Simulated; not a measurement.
# O7Be4Te, PBE: a self-consistent calculation at fixed positions

Program: an electronic-structure code (development build), plane waves with its own PAW datasets. The cell is strained, with displaced atoms. It was generated, and needn't be a real material.

## Input

Lengths are in Å, energies in eV and positions fractional. Keys for the starting density, mixing and convergence are left out.

```yaml
crystal:
  lattice:
    - [-0.035038, 3.732865, 3.804138]
    - [3.879741, -0.109451, 3.878551]
    - [3.721029, 3.648565, 0.049262]
  atoms:
    - { symbol: O, position: [0.732172, 0.743685, 0.764322] }
    - { symbol: O, position: [0.747229, 0.25964, 0.270891] }
    - { symbol: O, position: [0.753363, 0.243072, 0.745691] }
    - { symbol: O, position: [0.275159, 0.727311, 0.756122] }
    - { symbol: O, position: [0.257365, 0.716426, 0.263471] }
    - { symbol: O, position: [0.744849, 0.750007, 0.254483] }
    - { symbol: O, position: [0.225209, 0.255651, 0.766538] }
    - { symbol: Be, position: [0.625058, 0.635974, 0.628681] }
    - { symbol: Be, position: [0.123775, 0.613733, 0.643601] }
    - { symbol: Be, position: [0.604106, 0.648182, 0.116757] }
    - { symbol: Be, position: [0.612801, 0.125301, 0.639943] }
    - { symbol: Te, position: [0.991481, 0.018044, 0.992989] }
kpoints:
  mp_grid: { grid: [4, 4, 4], shift: [0.0, 0.5, 0.5] }
magnetization:
  spin_polarized: false
scf:
  occupations: { method: fermi_dirac }
  lower_state_search: "off"
hamiltonian:
  pseudopotentials: { kind: paw }
  xc: pbe
basis:
  ecutwfc: 420
```

## Result

- Free energy: -11330.1318 eV per cell, -944.1777 eV per atom (its zero depends on the PAW datasets)
- Energy extrapolated to zero smearing: -11330.1318 eV per cell
- Valence electrons: 66
- k-points at the start of the run: 32
- Spin: not polarised

Electrons near each atom are the smooth valence density's integral over a sphere (radii in Å: O 0.95, Be 1.31, Te 1.40). The spheres may overlap, only waves up to 11 Å⁻¹ are summed, and the values aren't ionic charges.

| Atom | Electrons |
|---|---|
| O 1 | 5.99 |
| O 2 | 5.84 |
| O 3 | 5.93 |
| O 4 | 5.86 |
| O 5 | 5.87 |
| O 6 | 5.87 |
| O 7 | 5.95 |
| Be 8 | 5.08 |
| Be 9 | 4.30 |
| Be 10 | 5.05 |
| Be 11 | 4.39 |
| Te 12 | 15.36 |

Long-wave Fourier components of the smooth valence density, as the integral over the cell of the density times exp(-iG·r), in electrons:

| h k l | d, Å | Re | Im |
|---|---|---|---|
| 0 1 0 | 4.511 | 8.03 | 5.47 |
| 1 0 0 | 4.396 | 9.12 | 7.27 |
| 1 1 1 | 4.339 | 10.2 | -6.77 |
| 0 0 1 | 4.266 | 10.1 | 7.17 |
| 1 1 0 | 3.815 | 15.6 | -1.57 |
| 0 1 1 | 3.813 | 15.7 | 0.11 |
| 1 0 1 | 3.742 | 15.3 | 0.26 |
| 1 -1 0 | 2.741 | 4.26 | 5.20 |
| 1 2 1 | 2.741 | 3.97 | 1.68 |
| 0 1 -1 | 2.679 | 4.00 | -1.33 |
| 2 1 1 | 2.664 | 3.86 | -1.47 |
| 1 0 -1 | 2.655 | 4.16 | -0.55 |
| 1 1 2 | 2.605 | 4.13 | 0.90 |
| 0 2 1 | 2.351 | 8.11 | -4.99 |

This state isn't known to be the ground state.
